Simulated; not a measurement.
# Ag2Cd4Ga2S8, a composed functional: a self-consistent calculation at fixed positions

Program: an electronic-structure code (development build), plane waves with its own PAW datasets. The cell is a slab in vacuum. It was generated, and needn't be a real material.

## Input

Lengths are in Å, energies in eV and positions fractional. Keys for the starting density, mixing and convergence are left out.

```yaml
crystal:
  lattice:
    - [6.642446, 0.0, 0.0]
    - [0.360777, 7.919634, 0.0]
    - [0.0, 0.0, 21.39616155]
  atoms:
    - { symbol: Ag, position: [0.476691, 0.967024, 0.45404445] }
    - { symbol: Ag, position: [0.993167, 0.470028, 0.55036511] }
    - { symbol: Cd, position: [0.434911, 0.205672, 0.6022186] }
    - { symbol: Cd, position: [0.01245, 0.231504, 0.39768733] }
    - { symbol: Cd, position: [0.462474, 0.727701, 0.59959946] }
    - { symbol: Cd, position: [0.985526, 0.764092, 0.40100693] }
    - { symbol: Ga, position: [0.487956, 0.478532, 0.44843843] }
    - { symbol: Ga, position: [0.949617, 0.972429, 0.55816036] }
    - { symbol: S, position: [0.401344, 0.254863, 0.40983382] }
    - { symbol: S, position: [0.872741, 0.233167, 0.60159433] }
    - { symbol: S, position: [0.369785, 0.727064, 0.39726752] }
    - { symbol: S, position: [0.855923, 0.738343, 0.60273248] }
    - { symbol: S, position: [0.314425, 0.975217, 0.55440306] }
    - { symbol: S, position: [0.845737, 0.491487, 0.43702972] }
    - { symbol: S, position: [0.36704, 0.484226, 0.54338539] }
    - { symbol: S, position: [0.860215, 0.985581, 0.46197107] }
kpoints:
  mp_grid: { grid: [3, 3, 1], shift: [0.5, 0.0, 0.0] }
magnetization:
  spin_polarized: false
scf:
  occupations: { method: fermi_dirac, width: 0.031 }
  lower_state_search: "off"
hamiltonian:
  pseudopotentials: { kind: paw }
  xc: { exchange: { pbe: 0.9, rpbe: 0.1 }, correlation: pbe }
efield:
  axis: 3
  dipole_correction: true
basis:
  ecutwfc: 420
```

## Result

- Free energy: -62994.1896 eV per cell, -3937.1369 eV per atom (its zero depends on the PAW datasets)
- Energy extrapolated to zero smearing: -62994.1896 eV per cell
- Valence electrons: 192
- k-points at the start of the run: 5
- Spin: not polarised

Electrons near each atom are the smooth valence density's integral over a sphere (radii in Å: Ag 1.40, Cd 1.40, Ga 1.40, S 1.32). The spheres may overlap, only waves up to 11 Å⁻¹ are summed, and the values aren't ionic charges.

| Atom | Electrons |
|---|---|
| Ag 1 | 18.20 |
| Ag 2 | 18.14 |
| Cd 3 | 18.71 |
| Cd 4 | 18.64 |
| Cd 5 | 18.80 |
| Cd 6 | 18.80 |
| Ga 7 | 12.54 |
| Ga 8 | 12.45 |
| S 9 | 5.49 |
| S 10 | 5.31 |
| S 11 | 5.34 |
| S 12 | 5.35 |
| S 13 | 5.58 |
| S 14 | 5.37 |
| S 15 | 5.51 |
| S 16 | 5.55 |

Long-wave Fourier components of the smooth valence density, as the integral over the cell of the density times exp(-iG·r), in electrons:

| h k l | d, Å | Re | Im |
|---|---|---|---|
| 0 0 1 | 21.396 | -166 | 1.30 |
| 0 0 2 | 10.698 | 97.8 | -1.84 |
| 0 1 0 | 7.920 | 5.28 | 1.85 |
| 0 1 1 | 7.427 | -3.65 | -2.89 |
| 0 1 -1 | 7.427 | -4.93 | -0.68 |
| 0 0 3 | 7.132 | -16.0 | 1.32 |
| 1 0 0 | 6.636 | 1.25 | -9.44 |
| 0 1 2 | 6.365 | 0.75 | 4.28 |
| 0 1 -2 | 6.365 | 2.87 | -1.11 |
| 1 0 1 | 6.338 | 0.17 | -10.4 |
| 1 0 -1 | 6.338 | -1.35 | 25.7 |
| 1 0 2 | 5.639 | -3.19 | 21.6 |
| 1 0 -2 | 5.639 | 1.01 | -28.0 |
| 0 0 4 | 5.349 | -49.9 | -0.05 |

This state isn't known to be the ground state.
